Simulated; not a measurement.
# SiOsPt5, r2SCAN +U: a self-consistent calculation at fixed positions

Program: an electronic-structure code (development build), plane waves with its own PAW datasets. The cell is a stack of two films. It was generated, and needn't be a real material.

## Input

Lengths are in Å, energies in eV and positions fractional. Keys for the starting density, mixing and convergence are left out.

```yaml
crystal:
  lattice:
    - [3.076605, -0.002914, -0.048693]
    - [-0.002914, 3.047102, -0.051328]
    - [-0.210833, -0.222243, 12.572286]
  atoms:
    - { symbol: Si, position: [0.093971, 0.390294, 0.063877] }
    - { symbol: Os, position: [0.598708, 0.865603, 0.209145] }
    - { symbol: Pt, position: [0.946629, 0.973303, 0.39341] }
    - { symbol: Pt, position: [0.39156, 0.503565, 0.523291] }
    - { symbol: Pt, position: [0.89205, 0.030669, 0.651231] }
    - { symbol: Pt, position: [0.435649, 0.495817, 0.782335] }
    - { symbol: Pt, position: [0.895396, 0.986589, 0.913084] }
kpoints:
  mp_grid: { grid: [6, 6, 2], shift: [0.5, 0.5, 0.5] }
magnetization:
  spin_polarized: true
scf:
  occupations: { method: fermi_dirac }
hamiltonian:
  pseudopotentials: { kind: paw }
  xc: r2scan
  hubbard: { projectors: atomic, sites: [{ species: Os, l: d, u_eff: 2.16 }] }
basis:
  ecutwfc: 500
```

## Result

- Free energy: -74716.0630 eV per cell, -10673.7233 eV per atom (its zero depends on the PAW datasets)
- Energy extrapolated to zero smearing: -74715.9523 eV per cell
- Valence electrons: 110
- k-points at the start of the run: 36
- Spin: collinear
- Total spin moment of the cell: about 1.3 μB

Electrons near each atom are the smooth valence density's integral over a sphere (radii in Å: Si 1.40, Os 1.40, Pt 1.40). The spheres may overlap, only waves up to 11 Å⁻¹ are summed, and the values aren't ionic charges. The spin moments are the program's own, from other spheres that don't overlap.

| Atom | Electrons | Spin moment, μB |
|---|---|---|
| Si 1 | 3.31 | -0.04 |
| Os 2 | 14.55 | 1.11 |
| Pt 3 | 16.99 | 0.17 |
| Pt 4 | 17.13 | -0.02 |
| Pt 5 | 17.11 | -0.05 |
| Pt 6 | 17.13 | -0.03 |
| Pt 7 | 17.13 | -0.02 |

Eigenvalues of the Hubbard occupation matrices (spin up; spin down):

- Os 2 5d: 0.80 0.86 0.90 0.92 0.96; 0.39 0.58 0.73 0.76 0.80

Long-wave Fourier components of the smooth valence density, as its integral over the cell times exp(-iG·r), in electrons:

| h k l | d, Å | Re | Im |
|---|---|---|---|
| 0 0 1 | 12.562 | -15.3 | 15.7 |
| 0 0 2 | 6.281 | -3.64 | 7.31 |
| 0 0 3 | 4.187 | -9.67 | 6.40 |
| 0 0 4 | 3.140 | -3.49 | 13.8 |
| 1 0 0 | 3.075 | 2.41 | 10.8 |
| 0 1 0 | 3.046 | 15.9 | 6.80 |
| 1 0 -1 | 3.010 | -3.64 | 4.90 |
| 0 1 -1 | 2.984 | -4.79 | 11.4 |
| 1 0 1 | 2.965 | 2.90 | 6.34 |
| 0 1 1 | 2.937 | 12.8 | -8.47 |
| 1 0 -2 | 2.798 | 11.7 | -15.9 |
| 0 1 -2 | 2.779 | -0.59 | -9.71 |
| 1 0 2 | 2.727 | 9.64 | 4.94 |
| 0 1 2 | 2.704 | -2.94 | 1.90 |

This state isn't known to be the ground state.
